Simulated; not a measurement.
# Sn4Ho4Ni4, PBE: a self-consistent calculation at fixed positions

Program: an electronic-structure code (development build), plane waves with its own PAW datasets. The cell is a known structure type with other elements put in, then strained and with its atoms displaced. It was generated, and needn't be a real material.

## Input

Lengths are in Å, energies in eV and positions fractional. Keys for the starting density, mixing and convergence are left out.

```yaml
crystal:
  lattice:
    - [7.511993, 0.040237, -0.212924]
    - [0.024908, 4.155464, 0.032842]
    - [-0.226046, 0.056322, 8.29831]
  atoms:
    - { symbol: Sn, position: [0.275934, 0.248021, 0.410236] }
    - { symbol: Sn, position: [0.163944, 0.690971, 0.901633] }
    - { symbol: Sn, position: [0.79843, 0.243314, 0.051501] }
    - { symbol: Sn, position: [0.737959, 0.727985, 0.579925] }
    - { symbol: Ho, position: [0.031051, 0.245236, 0.699414] }
    - { symbol: Ho, position: [0.506409, 0.825577, 0.173858] }
    - { symbol: Ho, position: [0.540047, 0.259674, 0.791447] }
    - { symbol: Ho, position: [0.029893, 0.705864, 0.276501] }
    - { symbol: Ni, position: [0.211823, 0.264101, 0.11089] }
    - { symbol: Ni, position: [0.314089, 0.711141, 0.569727] }
    - { symbol: Ni, position: [0.680264, 0.294207, 0.420405] }
    - { symbol: Ni, position: [0.830723, 0.823465, 0.865628] }
kpoints:
  mp_grid: { grid: [3, 4, 2], shift: [0.0, 0.5, 0.0] }
magnetization:
  spin_polarized: false
scf:
  occupations: { method: fermi_dirac }
  lower_state_search: "off"
hamiltonian:
  pseudopotentials: { kind: paw }
  xc: pbe
basis:
  ecutwfc: 420
```

## Result

- Free energy: -92727.2969 eV per cell, -7727.2747 eV per atom (its zero depends on the PAW datasets)
- Energy extrapolated to zero smearing: -92725.8766 eV per cell
- Valence electrons: 212
- k-points at the start of the run: 12
- Spin: not polarised

Electrons near each atom are the smooth valence density's integral over a sphere (radii in Å: Sn 1.40, Ho 1.40, Ni 1.38). The spheres may overlap, only waves up to 11 Å⁻¹ are summed, and the values aren't ionic charges.

| Atom | Electrons |
|---|---|
| Sn 1 | 12.59 |
| Sn 2 | 12.50 |
| Sn 3 | 12.46 |
| Sn 4 | 12.55 |
| Ho 5 | 19.11 |
| Ho 6 | 18.91 |
| Ho 7 | 18.98 |
| Ho 8 | 19.02 |
| Ni 9 | 17.66 |
| Ni 10 | 17.57 |
| Ni 11 | 17.54 |
| Ni 12 | 17.88 |

Long-wave Fourier components of the smooth valence density, as its integral over the cell times exp(-iG·r), in electrons:

| h k l | d, Å | Re | Im |
|---|---|---|---|
| 0 0 1 | 8.288 | -0.88 | 4.40 |
| 1 0 0 | 7.503 | 5.68 | -2.33 |
| 1 0 -1 | 5.723 | 23.4 | -2.51 |
| 1 0 1 | 5.414 | -3.88 | 8.50 |
| 0 1 0 | 4.155 | -4.62 | -4.68 |
| 0 0 2 | 4.144 | -11.3 | -4.13 |
| 2 0 0 | 3.752 | -14.8 | -16.7 |
| 0 1 1 | 3.737 | 18.3 | 0.46 |
| 1 0 -2 | 3.716 | 12.1 | -4.59 |
| 0 1 -1 | 3.692 | 6.72 | -1.26 |
| 1 1 0 | 3.653 | -4.11 | 15.9 |
| 1 -1 0 | 3.617 | -6.45 | 2.82 |
| 1 0 2 | 3.545 | -30.6 | 7.52 |
| 2 0 -1 | 3.491 | 19.4 | -1.04 |

This state isn't known to be the ground state.
